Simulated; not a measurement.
# IrO5, PBE: a self-consistent calculation at fixed positions

Program: an electronic-structure code (development build), plane waves with its own PAW datasets. The system is an isolated atom, molecule or cluster in a periodic box.

## Input

Lengths are in Å, energies in eV and positions fractional. Keys for the starting density, mixing and convergence are left out.

```yaml
crystal:
  lattice:
    - [14.419299, 0.0, 0.0]
    - [0.0, 14.430902, 0.0]
    - [0.0, 0.0, 14.236089]
  atoms:
    - { symbol: Ir, position: [0.489595214, 0.498131824, 0.509514622] }
    - { symbol: O, position: [0.472795972, 0.565204769, 0.403805989] }
    - { symbol: O, position: [0.398675261, 0.491533195, 0.596194011] }
    - { symbol: O, position: [0.601324739, 0.442916982, 0.531743287] }
    - { symbol: O, position: [0.533843444, 0.601645287, 0.569194101] }
    - { symbol: O, position: [0.447001883, 0.398354713, 0.452318156] }
kpoints:
  mp_grid: { grid: [1, 1, 1], shift: [0.0, 0.0, 0.0] }
magnetization:
  spin_polarized: false
scf:
  occupations: { method: fermi_dirac }
  lower_state_search: "off"
hamiltonian:
  pseudopotentials: { kind: paw }
  xc: pbe
basis:
  ecutwfc: 420
```

## Result

- Free energy: -14758.8833 eV per cell, -2459.8139 eV per atom (its zero depends on the PAW datasets)
- Energy extrapolated to zero smearing: -14758.7695 eV per cell
- Valence electrons: 47
- k-points at the start of the run: 1
- Spin: not polarised

Electrons near each atom are the smooth valence density's integral over a sphere (radii in Å: Ir 1.40, O 0.95). The spheres may overlap, only waves up to 11 Å⁻¹ are summed, and the values aren't ionic charges.

| Atom | Electrons |
|---|---|
| Ir 1 | 17.51 |
| O 2 | 5.50 |
| O 3 | 5.50 |
| O 4 | 5.48 |
| O 5 | 5.47 |
| O 6 | 5.55 |

Long-wave Fourier components of the smooth valence density, as its integral over the cell times exp(-iG·r), in electrons:

| h k l | d, Å | Re | Im |
|---|---|---|---|
| 0 1 0 | 14.431 | -42.8 | -0.21 |
| 1 0 0 | 14.419 | -43.1 | -2.76 |
| 0 0 1 | 14.236 | -42.9 | 2.91 |
| 1 1 0 | 10.200 | 38.7 | 2.36 |
| 1 -1 0 | 10.200 | 39.7 | 3.05 |
| 0 1 1 | 10.135 | 38.5 | -2.20 |
| 0 1 -1 | 10.135 | 39.7 | 3.61 |
| 1 0 1 | 10.131 | 39.1 | -0.05 |
| 1 0 -1 | 10.131 | 39.7 | 4.04 |
| 1 1 1 | 8.291 | -34.8 | -0.12 |
| 1 1 -1 | 8.291 | -36.1 | -4.12 |
| 1 -1 1 | 8.291 | -36.9 | 0.33 |
| 1 -1 -1 | 8.291 | -35.7 | -3.92 |
| 0 2 0 | 7.215 | 31.9 | 0.52 |

This state isn't known to be the ground state.
